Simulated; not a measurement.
# Cs2Ni2Br6, PBE: a self-consistent calculation at fixed positions

Program: an electronic-structure code (development build), plane waves with its own PAW datasets. The cell is strained, with displaced atoms. It was generated, and needn't be a real material.

## Input

Lengths are in Å, energies in eV and positions fractional. Keys for the starting density, mixing and convergence are left out.

```yaml
crystal:
  lattice:
    - [7.396486, -0.059844, -0.164454]
    - [-3.750069, 6.534522, 0.078731]
    - [-0.137258, -0.003369, 6.099709]
  atoms:
    - { symbol: Cs, position: [0.318962, 0.632896, 0.781167] }
    - { symbol: Cs, position: [0.736906, 0.385831, 0.254859] }
    - { symbol: Ni, position: [0.982874, 0.979963, 0.034914] }
    - { symbol: Ni, position: [0.002928, 0.00676, 0.509632] }
    - { symbol: Br, position: [0.05469, 0.21159, 0.259502] }
    - { symbol: Br, position: [0.831253, 0.167617, 0.743649] }
    - { symbol: Br, position: [0.724583, 0.866533, 0.25072] }
    - { symbol: Br, position: [0.845882, 0.678226, 0.746008] }
    - { symbol: Br, position: [0.154673, 0.878404, 0.249362] }
    - { symbol: Br, position: [0.232741, 0.120396, 0.750079] }
kpoints:
  mp_grid: { grid: [3, 3, 3], shift: [0.0, 0.0, 0.5] }
magnetization:
  spin_polarized: false
scf:
  occupations: { method: fermi_dirac, width: 0.024 }
  lower_state_search: "off"
hamiltonian:
  pseudopotentials: { kind: paw }
  xc: pbe
basis:
  ecutwfc: 420
```

## Result

- Free energy: -39723.5805 eV per cell, -3972.3581 eV per atom (its zero depends on the PAW datasets)
- Energy extrapolated to zero smearing: -39723.5660 eV per cell
- Valence electrons: 96
- k-points at the start of the run: 14
- Spin: not polarised

Electrons near each atom are the smooth valence density's integral over a sphere (radii in Å: Cs 1.40, Ni 1.38, Br 1.40). The spheres may overlap, only waves up to 11 Å⁻¹ are summed, and the values aren't ionic charges.

| Atom | Electrons |
|---|---|
| Cs 1 | 6.68 |
| Cs 2 | 6.70 |
| Ni 3 | 18.40 |
| Ni 4 | 18.49 |
| Br 5 | 6.80 |
| Br 6 | 6.12 |
| Br 7 | 6.41 |
| Br 8 | 6.13 |
| Br 9 | 6.34 |
| Br 10 | 6.47 |

Long-wave Fourier components of the smooth valence density, as the integral over the cell of the density times exp(-iG·r), in electrons:

| h k l | d, Å | Re | Im |
|---|---|---|---|
| 0 1 0 | 6.504 | 37.7 | 0.80 |
| 1 -1 0 | 6.471 | 36.8 | 0.55 |
| 1 0 0 | 6.382 | 44.5 | 5.26 |
| 0 0 1 | 6.095 | 0.00 | -2.52 |
| 1 -1 -1 | 4.524 | 2.37 | 2.76 |
| 1 0 -1 | 4.497 | -7.29 | 5.62 |
| 0 1 -1 | 4.451 | 0.28 | 9.66 |
| 0 1 1 | 4.444 | -2.53 | -2.11 |
| 1 -1 1 | 4.354 | -3.79 | -2.54 |
| 1 0 1 | 4.323 | 4.58 | -4.24 |
| 1 -2 0 | 3.766 | 31.5 | -1.04 |
| 1 1 0 | 3.714 | 34.0 | -4.37 |
| 2 -1 0 | 3.695 | 31.1 | -2.12 |
| 0 2 0 | 3.252 | 21.0 | -1.47 |

This state isn't known to be the ground state. Spin polarisation was switched off, and a magnetic state may lie much lower.
